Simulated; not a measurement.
# SnLuPt2, r2SCAN: a self-consistent calculation at fixed positions

Program: an electronic-structure code (development build), plane waves with its own PAW datasets. The cell is a known structure type with other elements put in, then strained and with its atoms displaced. It was generated, and needn't be a real material.

## Input

Lengths are in Å, energies in eV and positions fractional. Keys for the starting density, mixing and convergence are left out.

```yaml
crystal:
  lattice:
    - [-0.002248, 3.304905, 3.246636]
    - [3.352336, -0.018886, 3.263274]
    - [3.345806, 3.315013, -0.012356]
  atoms:
    - { symbol: Sn, position: [0.495871, 0.484727, 0.504959] }
    - { symbol: Lu, position: [0.980731, 0.995464, 0.006956] }
    - { symbol: Pt, position: [0.261653, 0.221751, 0.252202] }
    - { symbol: Pt, position: [0.732239, 0.741515, 0.780315] }
kpoints:
  mp_grid: { grid: [5, 5, 5], shift: [0.0, 0.0, 0.5] }
magnetization:
  spin_polarized: false
scf:
  occupations: { method: gaussian, width: 0.1705 }
  lower_state_search: "off"
hamiltonian:
  pseudopotentials: { kind: paw }
  xc: r2scan
basis:
  ecutwfc: 500
```

## Result

- Free energy: -45859.6000 eV per cell, -11464.9000 eV per atom (its zero depends on the PAW datasets)
- Energy extrapolated to zero smearing: -45859.5847 eV per cell
- Valence electrons: 75
- k-points at the start of the run: 63
- Spin: not polarised

Electrons near each atom are the smooth valence density's integral over a sphere (radii in Å: Sn 1.40, Lu 1.40, Pt 1.40). The spheres may overlap, only waves up to 11 Å⁻¹ are summed, and the values aren't ionic charges.

| Atom | Electrons |
|---|---|
| Sn 1 | 12.33 |
| Lu 2 | 23.07 |
| Pt 3 | 17.13 |
| Pt 4 | 17.13 |

Long-wave Fourier components of the smooth valence density, as its integral over the cell times exp(-iG·r), in electrons:

| h k l | d, Å | Re | Im |
|---|---|---|---|
| 0 1 0 | 3.838 | 11.4 | -0.20 |
| 0 0 1 | 3.828 | 12.0 | -0.78 |
| 1 0 0 | 3.812 | 7.13 | 2.05 |
| 1 1 1 | 3.809 | 8.10 | 1.13 |
| 0 1 1 | 3.350 | 3.41 | -0.02 |
| 1 0 1 | 3.319 | 3.20 | 3.37 |
| 1 1 0 | 3.261 | 3.16 | 0.59 |
| 1 -1 0 | 2.361 | 37.2 | -0.69 |
| 1 1 2 | 2.355 | 37.2 | 0.13 |
| 1 2 1 | 2.338 | 36.6 | 5.50 |
| 0 1 -1 | 2.337 | 36.7 | 5.39 |
| 1 0 -1 | 2.335 | 36.5 | 4.67 |
| 2 1 1 | 2.316 | 36.2 | 4.77 |
| 0 2 1 | 2.017 | 4.69 | -1.03 |

This state isn't known to be the ground state.
